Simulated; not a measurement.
# Cs2Y2Zn2Cu6, r2SCAN: a self-consistent calculation at fixed positions

Program: an electronic-structure code (development build), plane waves with its own PAW datasets. The cell is a known structure type with other elements put in, at an estimated volume. It was generated, and needn't be a real material.

## Input

Lengths are in Å, energies in eV and positions fractional. Keys for the starting density, mixing and convergence are left out.

```yaml
crystal:
  lattice:
    - [3.803027, 0.0, 0.0]
    - [1.901514, -7.24447, 0.0]
    - [0.0, 0.0, -10.066092]
  atoms:
    - { symbol: Cs, position: [0.74432, 0.51136, 0.75] }
    - { symbol: Cs, position: [0.25568, 0.48864, 0.25] }
    - { symbol: "Y", position: [0.0, 0.0, 0.0] }
    - { symbol: "Y", position: [0.0, 0.0, 0.5] }
    - { symbol: Zn, position: [0.46003, 0.07994, 0.75] }
    - { symbol: Zn, position: [0.53997, 0.92006, 0.25] }
    - { symbol: Cu, position: [0.37728, 0.24544, 0.94361] }
    - { symbol: Cu, position: [0.62272, 0.75456, 0.44361] }
    - { symbol: Cu, position: [0.62272, 0.75456, 0.05639] }
    - { symbol: Cu, position: [0.37728, 0.24544, 0.55639] }
    - { symbol: Cu, position: [0.0588, 0.8824, 0.75] }
    - { symbol: Cu, position: [0.9412, 0.1176, 0.25] }
kpoints:
  mp_grid: { grid: [5, 3, 2], shift: [0.5, 0.5, 0.0] }
magnetization:
  spin_polarized: false
scf:
  occupations: { method: fermi_dirac }
  lower_state_search: "off"
hamiltonian:
  pseudopotentials: { kind: paw }
  xc: r2scan
basis:
  ecutwfc: 500
```

## Result

- Free energy: -65524.2286 eV per cell, -5460.3524 eV per atom (its zero depends on the PAW datasets)
- Energy extrapolated to zero smearing: -65524.1142 eV per cell
- Valence electrons: 178
- k-points at the start of the run: 16
- Spin: not polarised

Electrons near each atom are the smooth valence density's integral over a sphere (radii in Å: Cs 1.40, Y 1.40, Zn 1.40, Cu 1.40). The spheres may overlap, only waves up to 11 Å⁻¹ are summed, and the values aren't ionic charges.

| Atom | Electrons |
|---|---|
| Cs 1 | 6.68 |
| Cs 2 | 6.68 |
| Y 3 | 9.06 |
| Y 4 | 9.06 |
| Zn 5 | 11.58 |
| Zn 6 | 11.58 |
| Cu 7 | 18.54 |
| Cu 8 | 18.54 |
| Cu 9 | 18.54 |
| Cu 10 | 18.54 |
| Cu 11 | 18.62 |
| Cu 12 | 18.62 |

Long-wave Fourier components of the smooth valence density, as its integral over the cell times exp(-iG·r), in electrons:

| h k l | d, Å | Re | Im |
|---|---|---|---|
| 0 1 0 | 7.245 | 52.9 | 0.00 |
| 0 1 1 | 5.880 | 10.2 | 0.00 |
| 0 1 -1 | 5.880 | -10.2 | 0.00 |
| 0 0 2 | 5.033 | 1.40 | 0.00 |
| 0 1 2 | 4.133 | -16.2 | 0.00 |
| 0 1 -2 | 4.133 | -16.2 | 0.00 |
| 1 0 0 | 3.678 | -21.5 | 0.00 |
| 1 1 0 | 3.678 | -21.5 | 0.00 |
| 0 2 0 | 3.622 | -29.3 | 0.00 |
| 1 0 1 | 3.455 | 22.9 | 0.00 |
| 1 0 -1 | 3.455 | -22.9 | 0.00 |
| 1 1 1 | 3.455 | -22.9 | 0.00 |
| 1 1 -1 | 3.455 | 22.9 | 0.00 |
| 0 2 1 | 3.408 | -13.0 | 0.00 |

This state isn't known to be the ground state.
